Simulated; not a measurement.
# NdCa11O12, PBE: a self-consistent calculation at fixed positions

Program: an electronic-structure code (development build), plane waves with its own PAW datasets. The cell is a crystal's, with a point defect. It was generated, and needn't be a real material.

## Input

Lengths are in Å, energies in eV and positions fractional. Keys for the starting density, mixing and convergence are left out.

```yaml
crystal:
  lattice:
    - [0.0, 4.76781329, 4.76781329]
    - [4.76781329, 0.0, 4.76781329]
    - [7.15171993, 7.15171993, 0.0]
  atoms:
    - { symbol: Nd, position: [0.0, 0.0, 0.0], spin: 4.0 }
    - { symbol: Ca, position: [0.0, 0.0, 0.333333333] }
    - { symbol: Ca, position: [0.0, 0.0, 0.666666667] }
    - { symbol: Ca, position: [0.0, 0.5, 0.0] }
    - { symbol: Ca, position: [0.0, 0.5, 0.333333333] }
    - { symbol: Ca, position: [0.0, 0.5, 0.666666667] }
    - { symbol: Ca, position: [0.5, 0.0, 0.0] }
    - { symbol: Ca, position: [0.5, 0.0, 0.333333333] }
    - { symbol: Ca, position: [0.5, 0.0, 0.666666667] }
    - { symbol: Ca, position: [0.5, 0.5, 0.0] }
    - { symbol: Ca, position: [0.5, 0.5, 0.333333333] }
    - { symbol: Ca, position: [0.5, 0.5, 0.666666667] }
    - { symbol: O, position: [0.25, 0.25, 0.166666667] }
    - { symbol: O, position: [0.25, 0.25, 0.5] }
    - { symbol: O, position: [0.25, 0.25, 0.833333333] }
    - { symbol: O, position: [0.25, 0.75, 0.166666667] }
    - { symbol: O, position: [0.25, 0.75, 0.5] }
    - { symbol: O, position: [0.25, 0.75, 0.833333333] }
    - { symbol: O, position: [0.75, 0.25, 0.166666667] }
    - { symbol: O, position: [0.75, 0.25, 0.5] }
    - { symbol: O, position: [0.75, 0.25, 0.833333333] }
    - { symbol: O, position: [0.75, 0.75, 0.166666667] }
    - { symbol: O, position: [0.75, 0.75, 0.5] }
    - { symbol: O, position: [0.75, 0.75, 0.833333333] }
kpoints:
  mp_grid: { grid: [3, 3, 2], shift: [0.5, 0.5, 0.5] }
magnetization:
  spin_polarized: true
scf:
  occupations: { method: gaussian, width: 0.0104 }
hamiltonian:
  pseudopotentials: { kind: paw }
  xc: pbe
basis:
  ecutwfc: 420
```

## Result

- Free energy: -34165.4722 eV per cell, -1423.5613 eV per atom (its zero depends on the PAW datasets)
- Energy extrapolated to zero smearing: -34165.4718 eV per cell
- Valence electrons: 196
- k-points at the start of the run: 9 (the crystal's symmetry wasn't imposed)
- Spin: collinear
- Total spin moment of the cell: about 3.5 μB

Electrons near each atom are the smooth valence density's integral over a sphere (radii in Å: Nd 1.40, Ca 1.40, O 0.95). The spheres may overlap, only waves up to 11 Å⁻¹ are summed, and the values aren't ionic charges. The spin moments are the program's own, from other spheres that don't overlap.

| Atom | Electrons | Spin moment, μB |
|---|---|---|
| Nd 1 | 11.82 | 3.10 |
| Ca 2 | 8.72 | 0.00 |
| Ca 3 | 8.72 | 0.00 |
| Ca 4 | 8.73 | 0.01 |
| Ca 5 | 8.72 | 0.00 |
| Ca 6 | 8.72 | 0.00 |
| Ca 7 | 8.73 | 0.01 |
| Ca 8 | 8.72 | 0.00 |
| Ca 9 | 8.72 | 0.00 |
| Ca 10 | 8.73 | 0.01 |
| Ca 11 | 8.71 | 0.00 |
| Ca 12 | 8.71 | 0.00 |
| O 13 | 5.68 | 0.00 |
| O 14 | 5.68 | 0.00 |
| O 15 | 5.69 | -0.01 |
| O 16 | 5.69 | -0.01 |
| O 17 | 5.68 | 0.00 |
| O 18 | 5.69 | -0.01 |
| O 19 | 5.69 | -0.01 |
| O 20 | 5.68 | 0.00 |
| O 21 | 5.69 | -0.01 |
| O 22 | 5.69 | -0.01 |
| O 23 | 5.68 | 0.00 |
| O 24 | 5.68 | 0.00 |

Long-wave Fourier components of the smooth valence density, as its integral over the cell times exp(-iG·r), in electrons:

| h k l | d, Å | Re | Im |
|---|---|---|---|
| 0 0 1 | 8.258 | 3.32 | 0.00 |
| 1 1 1 | 5.839 | 2.83 | 0.00 |
| 0 1 0 | 5.505 | 2.72 | 0.00 |
| 1 0 0 | 5.505 | 2.73 | 0.00 |
| 0 1 1 | 5.505 | 2.69 | 0.00 |
| 1 0 1 | 5.505 | 2.70 | 0.00 |
| 1 1 0 | 4.768 | 2.37 | 0.00 |
| 1 1 2 | 4.768 | 2.44 | 0.00 |
| 0 0 2 | 4.129 | 2.11 | 0.00 |
| 1 0 -1 | 4.006 | 1.98 | 0.00 |
| 0 1 -1 | 4.006 | 1.96 | 0.00 |
| 0 1 2 | 4.006 | 1.90 | 0.00 |
| 1 0 2 | 4.006 | 1.91 | 0.00 |
| 1 -1 0 | 3.371 | 1.42 | 0.00 |

This state isn't known to be the ground state. An open f shell has many self-consistent states, and a run often ends in a higher one.
